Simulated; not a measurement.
# Ag2, a composed functional: a self-consistent calculation at fixed positions

Program: an electronic-structure code (development build), plane waves with its own PAW datasets. The cell is a known structure type with other elements put in, at an estimated volume. It was generated, and needn't be a real material.

## Input

Lengths are in Å, energies in eV and positions fractional. Keys for the starting density, mixing and convergence are left out.

```yaml
crystal:
  lattice:
    - [4.63588536, 0.72769065, 2.00336749]
    - [-1.61167653, 0.9680792, 2.05020578]
    - [0.0543052, -1.69962899, 1.98637196]
  atoms:
    - { symbol: Ag, position: [0.960902, 0.912741, 0.071295] }
    - { symbol: Ag, position: [0.523291, 0.519445, 0.992996] }
kpoints:
  mp_grid: { grid: [4, 7, 8], shift: [0.0, 0.0, 0.5] }
magnetization:
  spin_polarized: false
scf:
  occupations: { method: fermi_dirac }
  lower_state_search: "off"
hamiltonian:
  pseudopotentials: { kind: paw }
  xc:
    exchange: { pbe: { weight: 1.0, kappa: 0.812, mu: 0.242 } }
    correlation: lyp
basis:
  ecutwfc: 420
```

## Result

- Free energy: -15208.6571 eV per cell, -7604.3286 eV per atom (its zero depends on the PAW datasets)
- Energy extrapolated to zero smearing: -15208.6501 eV per cell
- Valence electrons: 38
- k-points at the start of the run: 112
- Spin: not polarised

Electrons near each atom are the smooth valence density's integral over a sphere (radii in Å: Ag 1.40). The spheres may overlap, only waves up to 11 Å⁻¹ are summed, and the values aren't ionic charges.

| Atom | Electrons |
|---|---|
| Ag 1 | 18.36 |
| Ag 2 | 18.36 |

Long-wave Fourier components of the smooth valence density, as its integral over the cell times exp(-iG·r), in electrons:

| h k l | d, Å | Re | Im |
|---|---|---|---|
| 1 0 0 | 4.771 | -0.31 | 6.22 |
| 1 -1 0 | 2.550 | 21.6 | -3.55 |
| 0 1 0 | 2.527 | -1.53 | 7.06 |
| 1 0 1 | 2.429 | -0.16 | -1.02 |
| 2 0 0 | 2.386 | 19.0 | 1.89 |
| 0 0 1 | 2.357 | 19.4 | -3.97 |
| 0 1 1 | 2.188 | -0.02 | 1.67 |
| 2 -1 0 | 2.046 | 0.12 | 1.01 |
| 1 1 1 | 2.020 | 16.2 | 0.99 |
| 2 0 1 | 2.013 | 16.6 | -1.71 |
| 1 1 0 | 2.012 | 14.0 | 3.77 |
| 1 -1 -1 | 1.959 | 16.1 | 0.62 |
| 1 0 -1 | 1.895 | -1.65 | 6.44 |
| 2 1 1 | 1.646 | -0.62 | 5.63 |

This state isn't known to be the ground state.
